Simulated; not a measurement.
# IAg2In, r2SCAN: a self-consistent calculation at fixed positions

Program: an electronic-structure code (development build), plane waves with its own PAW datasets. The cell is a known structure type with other elements put in, then strained and with its atoms displaced. It was generated, and needn't be a real material.

## Input

Lengths are in Å, energies in eV and positions fractional. Keys for the starting density, mixing and convergence are left out.

```yaml
crystal:
  lattice:
    - [-0.202052, 3.66219, 3.657162]
    - [3.816485, -0.198572, 3.653682]
    - [3.694428, 3.536653, -0.076515]
  atoms:
    - { symbol: I, position: [0.550247, 0.473977, 0.380588] }
    - { symbol: Ag, position: [0.217652, 0.223234, 0.310586] }
    - { symbol: Ag, position: [0.80497, 0.687218, 0.744607] }
    - { symbol: In, position: [0.013949, 0.968465, 0.007691] }
kpoints:
  mp_grid: { grid: [4, 4, 4], shift: [0.0, 0.5, 0.5] }
magnetization:
  spin_polarized: false
scf:
  occupations: { method: gaussian, width: 0.18 }
  lower_state_search: "off"
hamiltonian:
  pseudopotentials: { kind: paw }
  xc: r2scan
basis:
  ecutwfc: 500
```

## Result

- Free energy: -28346.3030 eV per cell, -7086.5758 eV per atom (its zero depends on the PAW datasets)
- Energy extrapolated to zero smearing: -28346.2903 eV per cell
- Valence electrons: 68
- k-points at the start of the run: 32
- Spin: not polarised

Electrons near each atom are the smooth valence density's integral over a sphere (radii in Å: I 1.40, Ag 1.40, In 1.40). The spheres may overlap, only waves up to 11 Å⁻¹ are summed, and the values aren't ionic charges.

| Atom | Electrons |
|---|---|
| I 1 | 15.09 |
| Ag 2 | 17.95 |
| Ag 3 | 17.96 |
| In 4 | 11.34 |

Long-wave Fourier components of the smooth valence density, as its integral over the cell times exp(-iG·r), in electrons:

| h k l | d, Å | Re | Im |
|---|---|---|---|
| 1 0 0 | 4.447 | 5.81 | 2.60 |
| 0 1 0 | 4.445 | -6.63 | -1.15 |
| 0 0 1 | 4.261 | -6.04 | -8.06 |
| 1 1 1 | 4.144 | 0.42 | -6.46 |
| 0 1 1 | 3.845 | -11.3 | 7.89 |
| 1 1 0 | 3.692 | -7.30 | -6.73 |
| 1 0 1 | 3.688 | -8.37 | 10.7 |
| 1 -1 0 | 2.784 | 35.9 | -14.0 |
| 1 0 -1 | 2.694 | 31.7 | -6.18 |
| 0 1 -1 | 2.637 | 34.3 | 6.65 |
| 1 2 1 | 2.634 | 34.3 | 14.9 |
| 2 1 1 | 2.582 | 36.8 | 1.52 |
| 1 1 2 | 2.554 | 29.5 | 5.59 |
| 1 -1 -1 | 2.369 | -8.21 | 8.14 |

This state isn't known to be the ground state.
